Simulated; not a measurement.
# Fe4C4O12, PBE +U: a self-consistent calculation at fixed positions

Program: an electronic-structure code (development build), plane waves with its own PAW datasets. The cell matches entry 9015324 of the Crystallography Open Database, at 0.984 times its volume per atom.

## Input

Lengths are in Å, energies in eV and positions fractional. Keys for the starting density, mixing and convergence are left out.

```yaml
crystal:
  lattice:
    - [0.0, 2.6780864, 10.05689688]
    - [4.63858456, 0.0, 0.0]
    - [0.0, -2.6780864, 5.02844844]
  atoms:
    - { symbol: Fe, position: [0.0, 0.0, 0.0], spin: 4.0 }
    - { symbol: Fe, position: [0.5, 0.5, 0.0], spin: 4.0 }
    - { symbol: Fe, position: [0.0, 0.5, 0.5], spin: -4.0 }
    - { symbol: Fe, position: [0.5, 0.0, 0.5], spin: -4.0 }
    - { symbol: C, position: [0.25, 0.0, 0.25], spin: 0.0 }
    - { symbol: C, position: [0.75, 0.5, 0.25], spin: 0.0 }
    - { symbol: C, position: [0.25, 0.5, 0.75], spin: 0.0 }
    - { symbol: C, position: [0.75, 0.0, 0.75], spin: 0.0 }
    - { symbol: O, position: [0.25, 0.273, 0.25], spin: 0.0 }
    - { symbol: O, position: [0.75, 0.773, 0.25], spin: 0.0 }
    - { symbol: O, position: [0.3865, 0.8635, 0.977], spin: 0.0 }
    - { symbol: O, position: [0.8865, 0.3635, 0.977], spin: 0.0 }
    - { symbol: O, position: [0.1135, 0.8635, 0.523], spin: 0.0 }
    - { symbol: O, position: [0.6135, 0.3635, 0.523], spin: 0.0 }
    - { symbol: O, position: [0.25, 0.227, 0.75], spin: 0.0 }
    - { symbol: O, position: [0.75, 0.727, 0.75], spin: 0.0 }
    - { symbol: O, position: [0.1135, 0.6365, 0.023], spin: 0.0 }
    - { symbol: O, position: [0.6135, 0.1365, 0.023], spin: 0.0 }
    - { symbol: O, position: [0.3865, 0.6365, 0.477], spin: 0.0 }
    - { symbol: O, position: [0.8865, 0.1365, 0.477], spin: 0.0 }
kpoints:
  mp_grid: { grid: [3, 4, 5], shift: [0.5, 0.0, 0.0] }
magnetization:
  spin_polarized: true
scf:
  occupations: { method: fermi_dirac, width: 0.0706 }
hamiltonian:
  pseudopotentials: { kind: paw }
  xc: pbe
  hubbard:
    projectors: all-electron-ortho-atomic
    sites: [{ species: Fe, l: d, u_eff: 2.25 }]
basis:
  ecutwfc: 420
```

## Result

- Free energy: -25726.6103 eV per cell, -1286.3305 eV per atom (its zero depends on the PAW datasets)
- Energy extrapolated to zero smearing: -25726.6103 eV per cell
- Valence electrons: 152
- k-points at the start of the run: 31
- Spin: collinear
- Total spin moment of the cell: about 0.0 μB

Electrons near each atom are the smooth valence density's integral over a sphere (radii in Å: Fe 1.40, C 1.06, O 0.95). The spheres may overlap, only waves up to 11 Å⁻¹ are summed, and the values aren't ionic charges. The spin moments are the program's own, from other spheres that don't overlap.

| Atom | Electrons | Spin moment, μB |
|---|---|---|
| Fe 1 | 15.39 | 3.41 |
| Fe 2 | 15.39 | 3.41 |
| Fe 3 | 15.39 | -3.41 |
| Fe 4 | 15.39 | -3.41 |
| C 5 | 6.21 | 0.00 |
| C 6 | 6.21 | 0.00 |
| C 7 | 6.21 | 0.00 |
| C 8 | 6.21 | 0.00 |
| O 9 | 6.03 | 0.00 |
| O 10 | 6.03 | 0.00 |
| O 11 | 6.03 | 0.00 |
| O 12 | 6.03 | 0.00 |
| O 13 | 6.03 | 0.00 |
| O 14 | 6.03 | 0.00 |
| O 15 | 6.03 | 0.00 |
| O 16 | 6.03 | 0.00 |
| O 17 | 6.03 | 0.00 |
| O 18 | 6.03 | 0.00 |
| O 19 | 6.03 | 0.00 |
| O 20 | 6.03 | 0.00 |

Long-wave Fourier components of the smooth valence density, as its integral over the cell times exp(-iG·r), in electrons:

| h k l | d, Å | Re | Im |
|---|---|---|---|
| 1 1 0 | 3.882 | 0.05 | 0.00 |
| 1 -1 0 | 3.882 | -0.05 | 0.00 |
| 1 1 1 | 3.546 | 25.7 | 0.00 |
| 1 -1 1 | 3.546 | 25.7 | 0.00 |
| 2 0 0 | 3.546 | 25.6 | 0.00 |
| 3 1 1 | 2.749 | 62.3 | 0.00 |
| 3 -1 1 | 2.749 | 62.3 | 0.00 |
| 2 0 2 | 2.749 | 62.3 | 0.00 |
| 4 0 2 | 2.514 | -12.8 | 0.00 |
| 3 1 2 | 2.412 | 0.35 | 0.00 |
| 3 -1 2 | 2.412 | -0.35 | 0.00 |
| 0 2 0 | 2.319 | 25.8 | 0.00 |
| 1 1 -1 | 2.319 | 25.7 | 0.00 |
| 1 -1 -1 | 2.319 | 25.7 | 0.00 |

This state isn't known to be the ground state.
